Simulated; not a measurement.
# SeS3Ge4Er3, PBE: a self-consistent calculation at fixed positions

Program: an electronic-structure code (development build), plane waves with its own PAW datasets. The cell is a crystal's, with a point defect. It was generated, and needn't be a real material.

## Input

Lengths are in Å, energies in eV and positions fractional. Keys for the starting density, mixing and convergence are left out.

```yaml
crystal:
  lattice:
    - [0.000454, -0.025463, 4.434069]
    - [0.063405, -7.059055, 0.040503]
    - [7.429322, 3.476076, -2.236533]
  atoms:
    - { symbol: Se, position: [0.311896, 0.12011, 0.63265] }
    - { symbol: S, position: [0.694834, 0.837096, 0.326079] }
    - { symbol: S, position: [0.318719, 0.540649, 0.659701] }
    - { symbol: S, position: [0.662409, 0.427683, 0.332616] }
    - { symbol: Ge, position: [0.566348, 0.856022, 0.999762] }
    - { symbol: Ge, position: [0.468125, 0.212268, 0.999755] }
    - { symbol: Ge, position: [0.205675, 0.705797, 0.41588] }
    - { symbol: Ge, position: [0.812256, 0.29326, 0.567686] }
    - { symbol: Er, position: [0.994138, 0.494205, 0.004173] }
    - { symbol: Er, position: [0.181823, 0.095623, 0.263902] }
    - { symbol: Er, position: [0.912613, 0.877096, 0.735863] }
kpoints:
  mp_grid: { grid: [4, 3, 3], shift: [0.5, 0.5, 0.5] }
magnetization:
  spin_polarized: false
scf:
  occupations: { method: fermi_dirac }
  lower_state_search: "off"
hamiltonian:
  pseudopotentials: { kind: paw }
  xc: pbe
basis:
  ecutwfc: 420
```

## Result

- Free energy: -61618.7096 eV per cell, -5601.7009 eV per atom (its zero depends on the PAW datasets)
- Energy extrapolated to zero smearing: -61617.8816 eV per cell
- Valence electrons: 156
- k-points at the start of the run: 18
- Spin: not polarised

Electrons near each atom are the smooth valence density's integral over a sphere (radii in Å: Se 1.40, S 1.32, Ge 1.40, Er 1.40). The spheres may overlap, only waves up to 11 Å⁻¹ are summed, and the values aren't ionic charges.

| Atom | Electrons |
|---|---|
| Se 1 | 15.12 |
| S 2 | 5.29 |
| S 3 | 5.26 |
| S 4 | 5.31 |
| Ge 5 | 12.90 |
| Ge 6 | 12.97 |
| Ge 7 | 12.78 |
| Ge 8 | 12.84 |
| Er 9 | 19.97 |
| Er 10 | 20.00 |
| Er 11 | 19.98 |

Long-wave Fourier components of the smooth valence density, as its integral over the cell times exp(-iG·r), in electrons:

| h k l | d, Å | Re | Im |
|---|---|---|---|
| 0 0 1 | 7.460 | 1.82 | 4.52 |
| 0 1 0 | 6.425 | 18.5 | -7.10 |
| 0 1 -1 | 6.337 | -3.43 | -1.69 |
| 1 0 0 | 4.250 | 15.2 | -12.7 |
| 1 0 -1 | 4.250 | 9.41 | 4.75 |
| 0 1 1 | 4.100 | -12.5 | 6.18 |
| 0 1 -2 | 4.032 | -12.8 | -0.96 |
| 1 1 -1 | 3.774 | -13.8 | 6.87 |
| 1 -1 0 | 3.735 | -3.17 | -20.0 |
| 0 0 2 | 3.730 | 11.6 | -9.03 |
| 0 2 -1 | 3.529 | 37.6 | 15.1 |
| 1 1 0 | 3.381 | -20.0 | -1.22 |
| 1 1 -2 | 3.355 | -14.0 | -7.57 |
| 1 -1 -1 | 3.353 | -6.84 | 0.93 |

This state isn't known to be the ground state.
